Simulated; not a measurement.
# AuLa, r2SCAN: a self-consistent calculation at fixed positions

Program: an electronic-structure code (development build), plane waves with its own PAW datasets. The cell is a known structure type with other elements put in, then strained and with its atoms displaced. It was generated, and needn't be a real material.

## Input

Lengths are in Å, energies in eV and positions fractional. Keys for the starting density, mixing and convergence are left out.

```yaml
crystal:
  lattice:
    - [3.609665, 0.055694, 0.083712]
    - [0.055694, 3.79413, -0.021659]
    - [0.083712, -0.021659, 3.786732]
  atoms:
    - { symbol: Au, position: [0.019037, 0.998415, 0.981657] }
    - { symbol: La, position: [0.505607, 0.527165, 0.4868] }
kpoints:
  mp_grid: { grid: [5, 5, 5], shift: [0.5, 0.0, 0.0] }
magnetization:
  spin_polarized: false
scf:
  occupations: { method: fermi_dirac, width: 0.0572 }
  lower_state_search: "off"
hamiltonian:
  pseudopotentials: { kind: paw }
  xc: r2scan
basis:
  ecutwfc: 500
```

## Result

- Free energy: -19429.8012 eV per cell, -9714.9006 eV per atom (its zero depends on the PAW datasets)
- Energy extrapolated to zero smearing: -19429.7896 eV per cell
- Valence electrons: 30
- k-points at the start of the run: 63
- Spin: not polarised

Electrons near each atom are the smooth valence density's integral over a sphere (radii in Å: Au 1.40, La 1.40). The spheres may overlap, only waves up to 11 Å⁻¹ are summed, and the values aren't ionic charges.

| Atom | Electrons |
|---|---|
| Au 1 | 17.93 |
| La 2 | 8.21 |

Long-wave Fourier components of the smooth valence density, as its integral over the cell times exp(-iG·r), in electrons:

| h k l | d, Å | Re | Im |
|---|---|---|---|
| 0 1 0 | 3.793 | 8.51 | 1.10 |
| 0 0 1 | 3.784 | 8.36 | 1.15 |
| 1 0 0 | 3.606 | 8.29 | -1.45 |
| 0 1 -1 | 2.695 | 13.6 | -1.91 |
| 1 0 1 | 2.672 | 13.6 | 0.10 |
| 0 1 1 | 2.662 | 13.4 | 1.03 |
| 1 1 0 | 2.654 | 13.4 | -1.78 |
| 1 -1 0 | 2.574 | 12.9 | -0.91 |
| 1 0 -1 | 2.553 | 12.5 | -2.66 |
| 1 1 1 | 2.199 | 6.06 | 0.30 |
| 1 -1 1 | 2.170 | 6.00 | -0.54 |
| 1 1 -1 | 2.148 | 5.77 | -1.20 |
| 1 -1 -1 | 2.089 | 5.50 | -1.90 |
| 0 2 0 | 1.896 | 7.38 | -0.22 |

This state isn't known to be the ground state.
